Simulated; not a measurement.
# Ba2CuBrO2, PBE: a self-consistent calculation at fixed positions

Program: an electronic-structure code (development build), plane waves with its own PAW datasets. The cell is strained, with displaced atoms. It was generated, and needn't be a real material.

## Input

Lengths are in Å, energies in eV and positions fractional. Keys for the starting density, mixing and convergence are left out.

```yaml
crystal:
  lattice:
    - [4.278043, -0.024062, -0.077315]
    - [-2.15986, 3.602932, 0.009431]
    - [-2.323058, 1.131699, 9.439882]
  atoms:
    - { symbol: Ba, position: [0.749183, 0.247272, 0.249232] }
    - { symbol: Ba, position: [0.248312, 0.746642, 0.758395] }
    - { symbol: Cu, position: [0.510709, 0.507605, 0.503595] }
    - { symbol: Br, position: [0.996692, 0.995102, 0.999097] }
    - { symbol: O, position: [0.433732, 0.557823, 0.318732] }
    - { symbol: O, position: [0.555616, 0.444209, 0.683075] }
kpoints:
  mp_grid: { grid: [5, 5, 2], shift: [0.0, 0.0, 0.5] }
magnetization:
  spin_polarized: false
scf:
  occupations: { method: fermi_dirac }
  lower_state_search: "off"
hamiltonian:
  pseudopotentials: { kind: paw }
  xc: pbe
total_charge: 1
basis:
  ecutwfc: 420
```

## Result

- Free energy: -22456.1368 eV per cell, -3742.6895 eV per atom (its zero depends on the PAW datasets)
- Energy extrapolated to zero smearing: -22456.0416 eV per cell
- Valence electrons: 57
- k-points at the start of the run: 25
- Spin: not polarised

Electrons near each atom are the smooth valence density's integral over a sphere (radii in Å: Ba 1.40, Cu 1.40, Br 1.40, O 0.95). The spheres may overlap, only waves up to 11 Å⁻¹ are summed, and the values aren't ionic charges.

| Atom | Electrons |
|---|---|
| Ba 1 | 7.36 |
| Ba 2 | 7.36 |
| Cu 3 | 19.59 |
| Br 4 | 6.07 |
| O 5 | 5.65 |
| O 6 | 5.69 |

Long-wave Fourier components of the smooth valence density, as its integral over the cell times exp(-iG·r), in electrons:

| h k l | d, Å | Re | Im |
|---|---|---|---|
| 0 0 1 | 9.405 | -16.2 | 0.47 |
| 0 0 2 | 4.703 | 2.24 | -0.02 |
| 1 -1 -1 | 3.673 | -21.2 | -0.54 |
| 1 0 0 | 3.606 | -20.9 | 0.81 |
| 1 0 -1 | 3.573 | 17.4 | -0.65 |
| 0 1 0 | 3.569 | -21.0 | 0.92 |
| 1 -1 0 | 3.552 | 17.5 | 0.05 |
| 0 1 1 | 3.466 | 17.1 | -0.98 |
| 1 -1 -2 | 3.304 | 26.8 | 0.62 |
| 0 1 -1 | 3.221 | 26.6 | 0.04 |
| 1 0 1 | 3.193 | 26.1 | -1.35 |
| 0 0 3 | 3.135 | -3.27 | 0.95 |
| 1 0 -2 | 3.125 | -8.93 | 0.47 |
| 1 -1 1 | 3.058 | -8.90 | 0.71 |

This state isn't known to be the ground state.
